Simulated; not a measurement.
# NiK2Tl4, a composed functional: a self-consistent calculation at fixed positions

Program: an electronic-structure code (development build), plane waves with its own PAW datasets. The cell is a known structure type with other elements put in, at an estimated volume. It was generated, and needn't be a real material.

## Input

Lengths are in Å, energies in eV and positions fractional. Keys for the starting density, mixing and convergence are left out.

```yaml
crystal:
  lattice:
    - [0.0, 4.869073, 0.0]
    - [4.869073, 0.0, 0.0]
    - [2.434536, 2.434536, -8.198622]
  atoms:
    - { symbol: Ni, position: [0.0, 0.0, 0.0] }
    - { symbol: K, position: [0.3513, 0.3513, 0.2974] }
    - { symbol: K, position: [0.6487, 0.6487, 0.7026] }
    - { symbol: Tl, position: [0.1472, 0.1472, 0.7056] }
    - { symbol: Tl, position: [0.8528, 0.8528, 0.2944] }
    - { symbol: Tl, position: [0.5, 0.0, 0.0] }
    - { symbol: Tl, position: [0.0, 0.5, 0.0] }
kpoints:
  mp_grid: { grid: [4, 4, 3], shift: [0.0, 0.0, 0.0] }
magnetization:
  spin_polarized: false
scf:
  occupations: { method: fermi_dirac }
  lower_state_search: "off"
hamiltonian:
  pseudopotentials: { kind: paw }
  xc: { exchange: pbe, correlation: lyp }
basis:
  ecutwfc: 420
```

## Result

- Free energy: -54633.1772 eV per cell, -7804.7396 eV per atom (its zero depends on the PAW datasets)
- Energy extrapolated to zero smearing: -54633.0950 eV per cell
- Valence electrons: 88
- k-points at the start of the run: 17
- Spin: not polarised

Electrons near each atom are the smooth valence density's integral over a sphere (radii in Å: Ni 1.38, K 1.40, Tl 1.40). The spheres may overlap, only waves up to 11 Å⁻¹ are summed, and the values aren't ionic charges.

| Atom | Electrons |
|---|---|
| Ni 1 | 18.29 |
| K 2 | 7.91 |
| K 3 | 7.91 |
| Tl 4 | 11.39 |
| Tl 5 | 11.39 |
| Tl 6 | 11.49 |
| Tl 7 | 11.49 |

Long-wave Fourier components of the smooth valence density, as its integral over the cell times exp(-iG·r), in electrons:

| h k l | d, Å | Re | Im |
|---|---|---|---|
| 0 0 1 | 8.199 | 29.6 | 0.00 |
| 0 1 0 | 4.668 | 19.7 | 0.00 |
| 0 1 1 | 4.668 | 19.7 | 0.00 |
| 1 0 0 | 4.668 | 19.7 | 0.00 |
| 1 0 1 | 4.668 | 19.7 | 0.00 |
| 0 0 2 | 4.099 | 7.89 | 0.00 |
| 0 1 -1 | 3.636 | 10.4 | 0.00 |
| 1 0 -1 | 3.636 | 10.4 | 0.00 |
| 0 1 2 | 3.636 | 10.4 | 0.00 |
| 1 0 2 | 3.636 | 10.4 | 0.00 |
| 1 1 1 | 3.443 | 25.8 | 0.00 |
| 1 -1 0 | 3.443 | 25.8 | 0.00 |
| 1 1 0 | 3.174 | -7.84 | 0.00 |
| 1 1 2 | 3.174 | -7.85 | 0.00 |

This state isn't known to be the ground state.
